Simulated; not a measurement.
# In2Te4Li2, a composed functional: a self-consistent calculation at fixed positions

Program: an electronic-structure code (development build), plane waves with its own PAW datasets. The cell is a known structure type with other elements put in, at an estimated volume, with no exact symmetry. It was generated, and needn't be a real material.

## Input

Lengths are in Å, energies in eV and positions fractional. Keys for the starting density, mixing and convergence are left out.

```yaml
crystal:
  lattice:
    - [-4.06098513, 4.0238489, 3.50212664]
    - [4.05278724, -4.05018874, 3.52304301]
    - [4.08401569, 4.0732193, -3.53249466]
  atoms:
    - { symbol: In, position: [0.764142, 0.274511, 0.498426] }
    - { symbol: In, position: [0.237289, 0.750206, 0.508495] }
    - { symbol: Te, position: [0.673318, 0.175508, 0.826891] }
    - { symbol: Te, position: [0.166549, 0.317034, 0.496149] }
    - { symbol: Te, position: [0.325567, 0.82817, 0.155747] }
    - { symbol: Te, position: [0.83715, 0.686153, 0.526842] }
    - { symbol: Li, position: [0.256959, 0.253292, 0.002304] }
    - { symbol: Li, position: [0.727274, 0.734639, 0.997882] }
kpoints:
  mp_grid: { grid: [4, 4, 3], shift: [0.5, 0.0, 0.0] }
magnetization:
  spin_polarized: false
scf:
  occupations: { method: fermi_dirac }
  lower_state_search: "off"
hamiltonian:
  pseudopotentials: { kind: paw }
  xc:
    exchange: { pbe: { weight: 1.0, kappa: 0.767, mu: 0.114 } }
    correlation: { pbe: { weight: 1.0, beta: 0.0753 } }
basis:
  ecutwfc: 420
```

## Result

- Free energy: -38931.0802 eV per cell, -4866.3850 eV per atom (its zero depends on the PAW datasets)
- Energy extrapolated to zero smearing: -38931.0800 eV per cell
- Valence electrons: 96
- k-points at the start of the run: 24
- Spin: not polarised

Electrons near each atom are the smooth valence density's integral over a sphere (radii in Å: In 1.40, Te 1.40, Li 1.40). The spheres may overlap, only waves up to 11 Å⁻¹ are summed, and the values aren't ionic charges.

| Atom | Electrons |
|---|---|
| In 1 | 11.77 |
| In 2 | 11.68 |
| Te 3 | 14.21 |
| Te 4 | 14.21 |
| Te 5 | 14.15 |
| Te 6 | 14.28 |
| Li 7 | 2.22 |
| Li 8 | 2.23 |

Long-wave Fourier components of the smooth valence density, as the integral over the cell of the density times exp(-iG·r), in electrons:

| h k l | d, Å | Re | Im |
|---|---|---|---|
| 0 0 1 | 5.756 | -30.0 | 3.17 |
| 1 -1 0 | 5.723 | -28.2 | -1.95 |
| 0 1 -1 | 5.326 | 1.01 | 1.60 |
| 1 0 -1 | 5.323 | -0.12 | -1.46 |
| 0 1 0 | 5.311 | -0.24 | 0.07 |
| 1 0 0 | 5.287 | 2.67 | -0.24 |
| 1 -1 -1 | 4.068 | -4.70 | 1.19 |
| 1 -1 1 | 4.048 | -0.98 | 1.02 |
| 1 1 -1 | 3.513 | 22.4 | 0.41 |
| 1 0 -2 | 3.242 | 28.8 | -1.11 |
| 0 1 -2 | 3.237 | -33.5 | 0.97 |
| 0 1 1 | 3.227 | 26.6 | 0.25 |
| 1 -2 0 | 3.224 | -27.8 | -0.26 |
| 1 -2 1 | 3.223 | 28.6 | -0.64 |

This state isn't known to be the ground state.
